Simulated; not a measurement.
# KRh2P2, PBE: a self-consistent calculation at fixed positions

Program: an electronic-structure code (development build), plane waves with its own PAW datasets. The cell is strained, with displaced atoms. It was generated, and needn't be a real material.

## Input

Lengths are in Å, energies in eV and positions fractional. Keys for the starting density, mixing and convergence are left out.

```yaml
crystal:
  lattice:
    - [0.039376, 3.928446, 0.012074]
    - [3.804376, 0.039376, -0.020098]
    - [1.955474, 1.963726, -6.566391]
  atoms:
    - { symbol: K, position: [0.027683, 0.991153, 0.00539] }
    - { symbol: Rh, position: [0.753984, 0.213656, 0.504672] }
    - { symbol: Rh, position: [0.221338, 0.718804, 0.508005] }
    - { symbol: P, position: [0.344583, 0.384491, 0.284862] }
    - { symbol: P, position: [0.643783, 0.631387, 0.729565] }
kpoints:
  mp_grid: { grid: [5, 5, 3], shift: [0.0, 0.5, 0.5] }
magnetization:
  spin_polarized: false
scf:
  occupations: { method: fermi_dirac }
  lower_state_search: "off"
hamiltonian:
  pseudopotentials: { kind: paw }
  xc: pbe
basis:
  ecutwfc: 420
```

## Result

- Free energy: -15857.9640 eV per cell, -3171.5928 eV per atom (its zero depends on the PAW datasets)
- Energy extrapolated to zero smearing: -15857.9381 eV per cell
- Valence electrons: 53
- k-points at the start of the run: 38
- Spin: not polarised

Electrons near each atom are the smooth valence density's integral over a sphere (radii in Å: K 1.40, Rh 1.40, P 1.39). The spheres may overlap, only waves up to 11 Å⁻¹ are summed, and the values aren't ionic charges.

| Atom | Electrons |
|---|---|
| K 1 | 7.88 |
| Rh 2 | 16.48 |
| Rh 3 | 16.52 |
| P 4 | 4.75 |
| P 5 | 4.73 |

Long-wave Fourier components of the smooth valence density, as its integral over the cell times exp(-iG·r), in electrons:

| h k l | d, Å | Re | Im |
|---|---|---|---|
| 0 0 1 | 6.562 | -24.3 | 1.02 |
| 1 0 0 | 3.769 | 5.40 | -0.96 |
| 1 0 1 | 3.756 | -0.06 | -1.31 |
| 0 1 1 | 3.664 | 2.42 | 0.27 |
| 0 1 0 | 3.643 | 2.70 | 0.57 |
| 0 0 2 | 3.281 | 24.2 | -1.82 |
| 1 0 -1 | 2.932 | 5.43 | -0.72 |
| 1 0 2 | 2.913 | 9.12 | -1.32 |
| 0 1 2 | 2.885 | 8.40 | -0.35 |
| 0 1 -1 | 2.856 | 7.12 | 0.39 |
| 1 1 1 | 2.761 | -11.6 | -5.81 |
| 1 -1 0 | 2.705 | -12.0 | 1.82 |
| 1 1 2 | 2.548 | 21.6 | 3.10 |
| 1 1 0 | 2.542 | 21.3 | 4.73 |

This state isn't known to be the ground state.
